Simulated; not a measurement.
# Cd2Ho4Se8, a composed functional: a self-consistent calculation at fixed positions

Program: an electronic-structure code (development build), plane waves with its own PAW datasets. The cell is a known structure type with other elements put in, at an estimated volume. It was generated, and needn't be a real material.

## Input

Lengths are in Å, energies in eV and positions fractional. Keys for the starting density, mixing and convergence are left out.

```yaml
crystal:
  lattice:
    - [0.0, 5.865226, 5.865226]
    - [5.865226, 0.0, 5.865226]
    - [5.865226, 5.865226, 0.0]
  atoms:
    - { symbol: Cd, position: [0.0, 0.0, 0.0] }
    - { symbol: Cd, position: [0.25, 0.25, 0.25] }
    - { symbol: Ho, position: [0.625, 0.625, 0.625] }
    - { symbol: Ho, position: [0.125, 0.625, 0.625] }
    - { symbol: Ho, position: [0.625, 0.625, 0.125] }
    - { symbol: Ho, position: [0.625, 0.125, 0.625] }
    - { symbol: Se, position: [0.378, 0.378, 0.378] }
    - { symbol: Se, position: [0.384, 0.872, 0.872] }
    - { symbol: Se, position: [0.378, 0.378, 0.866] }
    - { symbol: Se, position: [0.872, 0.384, 0.872] }
    - { symbol: Se, position: [0.866, 0.378, 0.378] }
    - { symbol: Se, position: [0.872, 0.872, 0.872] }
    - { symbol: Se, position: [0.378, 0.866, 0.378] }
    - { symbol: Se, position: [0.872, 0.872, 0.384] }
kpoints:
  mp_grid: { grid: [3, 3, 3], shift: [0.0, 0.0, 0.0] }
magnetization:
  spin_polarized: false
scf:
  occupations: { method: fermi_dirac }
  lower_state_search: "off"
hamiltonian:
  pseudopotentials: { kind: paw }
  xc: { exchange: { slater: 0.84, b88: 0.16 }, correlation: lda }
basis:
  ecutwfc: 420
```

## Result

- Free energy: -104161.6934 eV per cell, -7440.1210 eV per atom (its zero depends on the PAW datasets)
- Energy extrapolated to zero smearing: -104160.3042 eV per cell
- Valence electrons: 252
- k-points at the start of the run: 4
- Spin: not polarised

Electrons near each atom are the smooth valence density's integral over a sphere (radii in Å: Cd 1.40, Ho 1.40, Se 1.40). The spheres may overlap, only waves up to 11 Å⁻¹ are summed, and the values aren't ionic charges.

| Atom | Electrons |
|---|---|
| Cd 1 | 18.82 |
| Cd 2 | 18.82 |
| Ho 3 | 18.91 |
| Ho 4 | 18.91 |
| Ho 5 | 18.91 |
| Ho 6 | 18.91 |
| Se 7 | 15.06 |
| Se 8 | 15.06 |
| Se 9 | 15.06 |
| Se 10 | 15.06 |
| Se 11 | 15.06 |
| Se 12 | 15.06 |
| Se 13 | 15.06 |
| Se 14 | 15.06 |

Long-wave Fourier components of the smooth valence density, as its integral over the cell times exp(-iG·r), in electrons:

| h k l | d, Å | Re | Im |
|---|---|---|---|
| 0 0 1 | 6.773 | -10.7 | 10.7 |
| 0 1 0 | 6.773 | -10.7 | 10.7 |
| 1 0 0 | 6.773 | -10.7 | 10.7 |
| 1 1 1 | 6.773 | -10.7 | -10.7 |
| 0 1 -1 | 4.147 | 31.8 | 0.00 |
| 1 0 -1 | 4.147 | 31.8 | 0.00 |
| 1 1 2 | 4.147 | 31.8 | 0.00 |
| 1 2 1 | 4.147 | 31.8 | 0.00 |
| 1 -1 0 | 4.147 | 31.8 | 0.00 |
| 2 1 1 | 4.147 | 31.8 | 0.00 |
| 0 1 2 | 3.537 | 35.2 | 35.2 |
| 0 2 1 | 3.537 | 35.2 | 35.2 |
| 1 0 2 | 3.537 | 35.2 | 35.2 |
| 1 1 -1 | 3.537 | 35.2 | -35.2 |

This state isn't known to be the ground state.
